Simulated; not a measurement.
# Cd4P5Hg2, LDA: a self-consistent calculation at fixed positions

Program: an electronic-structure code (development build), plane waves with its own PAW datasets. The cell is a crystal's, with a point defect. It was generated, and needn't be a real material.

## Input

Lengths are in Å, energies in eV and positions fractional. Keys for the starting density, mixing and convergence are left out.

```yaml
crystal:
  lattice:
    - [3.950619, 4.457982, 0.012822]
    - [3.967813, -4.473166, -0.023022]
    - [1.238083, -0.030798, -7.114887]
  atoms:
    - { symbol: Cd, position: [0.160139, 0.842847, 0.010073] }
    - { symbol: Cd, position: [0.866308, 0.132963, 0.507938] }
    - { symbol: Cd, position: [0.677079, 0.370669, 0.938862] }
    - { symbol: Cd, position: [0.359021, 0.629657, 0.432428] }
    - { symbol: P, position: [0.181349, 0.095401, 0.672326] }
    - { symbol: P, position: [0.077495, 0.184495, 0.179698] }
    - { symbol: P, position: [0.022299, 0.446953, 0.95244] }
    - { symbol: P, position: [0.379911, 0.345244, 0.248416] }
    - { symbol: P, position: [0.324566, 0.420704, 0.756221] }
    - { symbol: Hg, position: [0.591234, 0.861157, 0.949296] }
    - { symbol: Hg, position: [0.850871, 0.620837, 0.455425] }
kpoints:
  mp_grid: { grid: [3, 3, 3], shift: [0.0, 0.5, 0.0] }
magnetization:
  spin_polarized: false
scf:
  occupations: { method: fermi_dirac }
  lower_state_search: "off"
hamiltonian:
  pseudopotentials: { kind: paw }
  xc: lda
basis:
  ecutwfc: 420
```

## Result

- Free energy: -63142.0086 eV per cell, -5740.1826 eV per atom (its zero depends on the PAW datasets)
- Energy extrapolated to zero smearing: -63141.9320 eV per cell
- Valence electrons: 145
- k-points at the start of the run: 14
- Spin: not polarised

Electrons near each atom are the smooth valence density's integral over a sphere (radii in Å: Cd 1.40, P 1.39, Hg 1.40). The spheres may overlap, only waves up to 11 Å⁻¹ are summed, and the values aren't ionic charges.

| Atom | Electrons |
|---|---|
| Cd 1 | 18.91 |
| Cd 2 | 18.84 |
| Cd 3 | 19.12 |
| Cd 4 | 18.90 |
| P 5 | 4.52 |
| P 6 | 4.86 |
| P 7 | 5.24 |
| P 8 | 4.73 |
| P 9 | 4.73 |
| Hg 10 | 18.59 |
| Hg 11 | 18.53 |

Long-wave Fourier components of the smooth valence density, as its integral over the cell times exp(-iG·r), in electrons:

| h k l | d, Å | Re | Im |
|---|---|---|---|
| 0 0 1 | 7.113 | 4.03 | 0.86 |
| 0 1 0 | 5.882 | -8.50 | 15.1 |
| 1 0 0 | 5.868 | 2.13 | 12.0 |
| 0 1 1 | 4.868 | 23.7 | 9.92 |
| 1 0 1 | 4.832 | -27.8 | -9.79 |
| 1 -1 0 | 4.465 | -8.26 | 5.06 |
| 1 0 -1 | 4.272 | -8.18 | -0.04 |
| 0 1 -1 | 4.258 | 6.72 | -2.55 |
| 1 1 0 | 3.900 | 28.6 | -11.3 |
| 1 -1 -1 | 3.796 | -15.3 | -23.1 |
| 1 -1 1 | 3.768 | -11.9 | -28.8 |
| 1 1 1 | 3.699 | 0.91 | -9.30 |
| 0 0 2 | 3.557 | 67.6 | 31.7 |
| 0 1 2 | 3.244 | -10.7 | 1.44 |

This state isn't known to be the ground state.
